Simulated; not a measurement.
# Ru4Sr2, PBE0: a self-consistent calculation at fixed positions

Program: an electronic-structure code (development build), plane waves with its own PAW datasets. The cell is a known structure type with other elements put in, then strained and with its atoms displaced. It was generated, and needn't be a real material.

## Input

Lengths are in Å, energies in eV and positions fractional. Keys for the starting density, mixing and convergence are left out.

```yaml
crystal:
  lattice:
    - [0.011089, 3.859487, 3.880584]
    - [3.880643, 0.000967, 3.890706]
    - [3.885003, 3.87397, -0.003394]
  atoms:
    - { symbol: Ru, position: [0.647459, 0.619577, 0.629207] }
    - { symbol: Ru, position: [0.107632, 0.639351, 0.630348] }
    - { symbol: Ru, position: [0.639999, 0.627578, 0.133252] }
    - { symbol: Ru, position: [0.627844, 0.148594, 0.6102] }
    - { symbol: Sr, position: [0.991252, 0.019582, 0.971312] }
    - { symbol: Sr, position: [0.239426, 0.259666, 0.249576] }
kpoints:
  mp_grid: { grid: [2, 2, 2], shift: [0, 0, 0] }
magnetization:
  spin_polarized: false
scf:
  occupations: { method: cold, width: 0.0312 }
hamiltonian:
  pseudopotentials: { kind: paw }
  xc: pbe0
basis:
  ecutwfc: 420
```

## Result

The hybrid ran on the mesh above. Its free energy and density were then corrected to a 4×4×4 mesh, by adding the change that a PBE run showed between the two meshes.

- Free energy: -30609.5252 eV per cell, -5101.5875 eV per atom (its zero depends on the PAW datasets)
- Valence electrons: 84
- k-points at the start of the run: 8
- Spin: not polarised

Electrons near each atom are the smooth valence density's integral over a sphere (radii in Å: Ru 1.40, Sr 1.40). The spheres may overlap, only waves up to 11 Å⁻¹ are summed, and the values aren't ionic charges.

| Atom | Electrons |
|---|---|
| Ru 1 | 15.11 |
| Ru 2 | 15.10 |
| Ru 3 | 15.08 |
| Ru 4 | 15.09 |
| Sr 5 | 8.22 |
| Sr 6 | 8.21 |

Long-wave Fourier components of the smooth valence density, as its integral over the cell times exp(-iG·r), in electrons:

| h k l | d, Å | Re | Im |
|---|---|---|---|
| 0 0 1 | 4.485 | -11.9 | 11.5 |
| 1 1 1 | 4.480 | -12.2 | -9.23 |
| 0 1 0 | 4.479 | -12.3 | 9.64 |
| 1 0 0 | 4.463 | -7.32 | 14.6 |
| 1 1 0 | 3.887 | -0.84 | -0.48 |
| 0 1 1 | 3.877 | 0.10 | 0.74 |
| 1 0 1 | 3.866 | -0.41 | 1.02 |
| 1 2 1 | 2.748 | 8.27 | 0.11 |
| 0 1 -1 | 2.746 | 8.06 | 0.35 |
| 1 1 2 | 2.743 | 8.38 | 4.26 |
| 1 0 -1 | 2.743 | 8.15 | -3.17 |
| 2 1 1 | 2.736 | 7.94 | -0.49 |
| 1 -1 0 | 2.732 | 8.19 | -3.92 |
| 1 2 0 | 2.345 | 15.7 | 10.3 |

This state isn't known to be the ground state.
